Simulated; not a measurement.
# HgRu2Se4, a composed functional: a self-consistent calculation at fixed positions

Program: an electronic-structure code (development build), plane waves with its own PAW datasets. The cell is a known structure type with other elements put in, at an estimated volume. It was generated, and needn't be a real material.

## Input

Lengths are in Å, energies in eV and positions fractional. Keys for the starting density, mixing and convergence are left out.

```yaml
crystal:
  lattice:
    - [0.0, 5.574424, 0.0]
    - [5.574424, 0.0, 0.0]
    - [2.787212, 2.787212, -5.178896]
  atoms:
    - { symbol: Hg, position: [0.0, 0.0, 0.0] }
    - { symbol: Ru, position: [0.5, 0.5, 0.0] }
    - { symbol: Ru, position: [0.75, 0.25, 0.5] }
    - { symbol: Se, position: [0.4049, 0.4092, 0.7252] }
    - { symbol: Se, position: [0.5908, 0.1301, 0.2748] }
    - { symbol: Se, position: [0.8699, 0.8656, 0.7252] }
    - { symbol: Se, position: [0.1344, 0.5951, 0.2748] }
kpoints:
  mp_grid: { grid: [4, 4, 4], shift: [0.0, 0.0, 0.0] }
magnetization:
  spin_polarized: false
scf:
  occupations: { method: fermi_dirac }
  lower_state_search: "off"
hamiltonian:
  pseudopotentials: { kind: paw }
  xc: { exchange: { rpbe: 0.49, slater: 0.51 }, correlation: pbe }
total_charge: -2
basis:
  ecutwfc: 420
```

## Result

- Free energy: -46827.4585 eV per cell, -6689.6369 eV per atom (its zero depends on the PAW datasets)
- Energy extrapolated to zero smearing: -46827.3823 eV per cell
- Valence electrons: 118
- k-points at the start of the run: 14
- Spin: not polarised

Electrons near each atom are the smooth valence density's integral over a sphere (radii in Å: Hg 1.40, Ru 1.40, Se 1.40). The spheres may overlap, only waves up to 11 Å⁻¹ are summed, and the values aren't ionic charges.

| Atom | Electrons |
|---|---|
| Hg 1 | 18.90 |
| Ru 2 | 15.66 |
| Ru 3 | 15.69 |
| Se 4 | 15.46 |
| Se 5 | 15.46 |
| Se 6 | 15.46 |
| Se 7 | 15.46 |

Long-wave Fourier components of the smooth valence density, as its integral over the cell times exp(-iG·r), in electrons:

| h k l | d, Å | Re | Im |
|---|---|---|---|
| 0 0 1 | 5.179 | 8.20 | 0.00 |
| 0 1 0 | 4.909 | -0.97 | -12.5 |
| 0 1 1 | 4.909 | -0.97 | 12.5 |
| 1 0 0 | 4.909 | -0.97 | 12.5 |
| 1 0 1 | 4.909 | -0.97 | -12.5 |
| 1 1 1 | 3.942 | 15.7 | 0.00 |
| 1 -1 0 | 3.942 | 15.7 | 0.00 |
| 1 1 0 | 3.137 | 33.0 | 43.4 |
| 1 1 2 | 3.137 | 33.0 | -43.4 |
| 1 -1 1 | 3.137 | 33.0 | 43.4 |
| 1 -1 -1 | 3.137 | 33.0 | -43.4 |
| 0 1 2 | 2.935 | 7.27 | -9.74 |
| 0 1 -1 | 2.935 | 7.27 | 9.74 |
| 1 0 2 | 2.935 | 7.27 | 9.74 |

This state isn't known to be the ground state.
